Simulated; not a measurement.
# Ge4Nd4In2, a composed functional +U: a self-consistent calculation at fixed positions

Program: an electronic-structure code (development build), plane waves with its own PAW datasets. The cell matches entry 1536957 of the Crystallography Open Database, at 0.988 times its volume per atom.

## Input

Lengths are in Å, energies in eV and positions fractional. Keys for the starting density, mixing and convergence are left out.

```yaml
crystal:
  lattice:
    - [7.46599684, 0.0, 0.0]
    - [0.0, 7.46599684, 0.0]
    - [0.0, 0.0, 4.30758934]
  atoms:
    - { symbol: Ge, position: [0.38086, 0.88086, 0.0] }
    - { symbol: Ge, position: [0.11914, 0.38086, 0.0] }
    - { symbol: Ge, position: [0.61914, 0.11914, 0.0] }
    - { symbol: Ge, position: [0.88086, 0.61914, 0.0] }
    - { symbol: Nd, position: [0.17894, 0.67894, 0.5] }
    - { symbol: Nd, position: [0.32106, 0.17894, 0.5] }
    - { symbol: Nd, position: [0.82106, 0.32106, 0.5] }
    - { symbol: Nd, position: [0.67894, 0.82106, 0.5] }
    - { symbol: In, position: [0.0, 0.0, 0.0] }
    - { symbol: In, position: [0.5, 0.5, 0.0] }
kpoints:
  mp_grid: { grid: [3, 3, 4], shift: [0.0, 0.0, 0.0] }
magnetization:
  spin_polarized: false
scf:
  occupations: { method: fermi_dirac }
hamiltonian:
  pseudopotentials: { kind: paw }
  xc: { exchange: slater, correlation: pbe }
  hubbard:
    projectors: all-electron-ortho-atomic
    sites: [{ species: Nd, l: f, u_eff: 5.24 }]
basis:
  ecutwfc: 420
```

## Result

- Free energy: -55815.7040 eV per cell, -5581.5704 eV per atom (its zero depends on the PAW datasets)
- Energy extrapolated to zero smearing: -55815.4440 eV per cell
- Valence electrons: 138
- k-points at the start of the run: 19 (the crystal's symmetry wasn't imposed)
- Spin: not polarised

Electrons near each atom are the smooth valence density's integral over a sphere (radii in Å: Ge 1.40, Nd 1.40, In 1.40). The spheres may overlap, only waves up to 11 Å⁻¹ are summed, and the values aren't ionic charges.

| Atom | Electrons |
|---|---|
| Ge 1 | 13.00 |
| Ge 2 | 13.00 |
| Ge 3 | 13.00 |
| Ge 4 | 13.00 |
| Nd 5 | 11.53 |
| Nd 6 | 11.53 |
| Nd 7 | 11.53 |
| Nd 8 | 11.53 |
| In 9 | 11.42 |
| In 10 | 11.42 |

Eigenvalues of the Hubbard occupation matrices (for one spin):

- Nd 5 4f: 0.00 0.00 0.00 0.01 0.01 0.61 0.98
- Nd 6 4f: 0.00 0.00 0.00 0.01 0.01 0.61 0.98
- Nd 7 4f: 0.00 0.00 0.00 0.01 0.01 0.61 0.98
- Nd 8 4f: 0.00 0.00 0.00 0.01 0.01 0.61 0.98

Long-wave Fourier components of the smooth valence density, as its integral over the cell times exp(-iG·r), in electrons:

| h k l | d, Å | Re | Im |
|---|---|---|---|
| 1 1 0 | 5.279 | -12.8 | 0.00 |
| 1 -1 0 | 5.279 | -12.8 | 0.00 |
| 0 0 1 | 4.308 | 27.9 | 0.00 |
| 0 2 0 | 3.733 | 0.34 | 0.00 |
| 2 0 0 | 3.733 | 0.34 | 0.00 |
| 1 2 0 | 3.339 | 7.25 | 0.00 |
| 1 -2 0 | 3.339 | -7.25 | 0.00 |
| 2 1 0 | 3.339 | -7.25 | 0.00 |
| 2 -1 0 | 3.339 | 7.25 | 0.00 |
| 1 1 1 | 3.337 | -0.05 | -0.01 |
| 1 1 -1 | 3.337 | -0.04 | 0.01 |
| 1 -1 1 | 3.337 | -0.05 | 0.00 |
| 1 -1 -1 | 3.337 | -0.04 | 0.00 |
| 0 2 1 | 2.821 | 31.9 | 0.00 |

This state isn't known to be the ground state.
